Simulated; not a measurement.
# Rh3In3Tm3, PBE: a self-consistent calculation at fixed positions

Program: an electronic-structure code (development build), plane waves with its own PAW datasets. The cell is a slab in vacuum. It was generated, and needn't be a real material.

## Input

Lengths are in Å, energies in eV and positions fractional. Keys for the starting density, mixing and convergence are left out.

```yaml
crystal:
  lattice:
    - [7.509844, 0.0, 0.0]
    - [3.609749, 6.379176, 0.0]
    - [0.0, 0.0, 18.99660643]
  atoms:
    - { symbol: Rh, position: [0.988063, 0.992756, 0.54633441] }
    - { symbol: In, position: [0.723611, 0.299448, 0.46787436] }
    - { symbol: In, position: [0.263568, 0.958831, 0.44771228] }
    - { symbol: In, position: [0.028601, 0.696789, 0.46433877] }
    - { symbol: Tm, position: [0.41549, 0.601016, 0.54693388] }
    - { symbol: Tm, position: [0.599812, 0.959946, 0.55255166] }
    - { symbol: Tm, position: [0.949613, 0.449512, 0.55155887] }
    - { symbol: Rh, position: [0.338435, 0.30837, 0.44744834] }
    - { symbol: Rh, position: [0.656641, 0.666077, 0.45612472] }
kpoints:
  mp_grid: { grid: [3, 3, 1], shift: [0.5, 0.5, 0.0] }
magnetization:
  spin_polarized: false
scf:
  occupations: { method: fermi_dirac, width: 0.0873 }
  lower_state_search: "off"
hamiltonian:
  pseudopotentials: { kind: paw }
  xc: pbe
efield:
  axis: 3
  dipole_correction: true
basis:
  ecutwfc: 420
```

## Result

- Free energy: -74733.5025 eV per cell, -8303.7225 eV per atom (its zero depends on the PAW datasets)
- Energy extrapolated to zero smearing: -74732.9767 eV per cell
- Valence electrons: 159
- k-points at the start of the run: 5
- Spin: not polarised

Electrons near each atom are the smooth valence density's integral over a sphere (radii in Å: Rh 1.40, In 1.40, Tm 1.40). The spheres may overlap, only waves up to 11 Å⁻¹ are summed, and the values aren't ionic charges.

| Atom | Electrons |
|---|---|
| Rh 1 | 16.22 |
| In 2 | 11.68 |
| In 3 | 11.50 |
| In 4 | 11.64 |
| Tm 5 | 21.02 |
| Tm 6 | 20.91 |
| Tm 7 | 20.99 |
| Rh 8 | 16.05 |
| Rh 9 | 16.41 |

Long-wave Fourier components of the smooth valence density, as the integral over the cell of the density times exp(-iG·r), in electrons:

| h k l | d, Å | Re | Im |
|---|---|---|---|
| 0 0 1 | 18.997 | -150 | 6.37 |
| 0 0 2 | 9.498 | 125 | -11.7 |
| 1 0 0 | 6.536 | -7.87 | 6.93 |
| 1 1 0 | 6.407 | -4.66 | -8.08 |
| 0 1 0 | 6.379 | -10.4 | 13.4 |
| 0 0 3 | 6.332 | -89.3 | 15.3 |
| 1 0 1 | 6.180 | 1.46 | -3.62 |
| 1 0 -1 | 6.180 | 13.1 | -10.2 |
| 1 1 1 | 6.071 | 4.19 | 8.85 |
| 1 1 -1 | 6.071 | 3.54 | 6.25 |
| 0 1 1 | 6.047 | 6.91 | -11.0 |
| 0 1 -1 | 6.047 | 13.4 | -14.6 |
| 1 0 2 | 5.384 | 4.71 | 0.95 |
| 1 0 -2 | 5.384 | -16.0 | 12.7 |

This state isn't known to be the ground state. Spin polarisation was switched off, and a magnetic state may lie much lower.
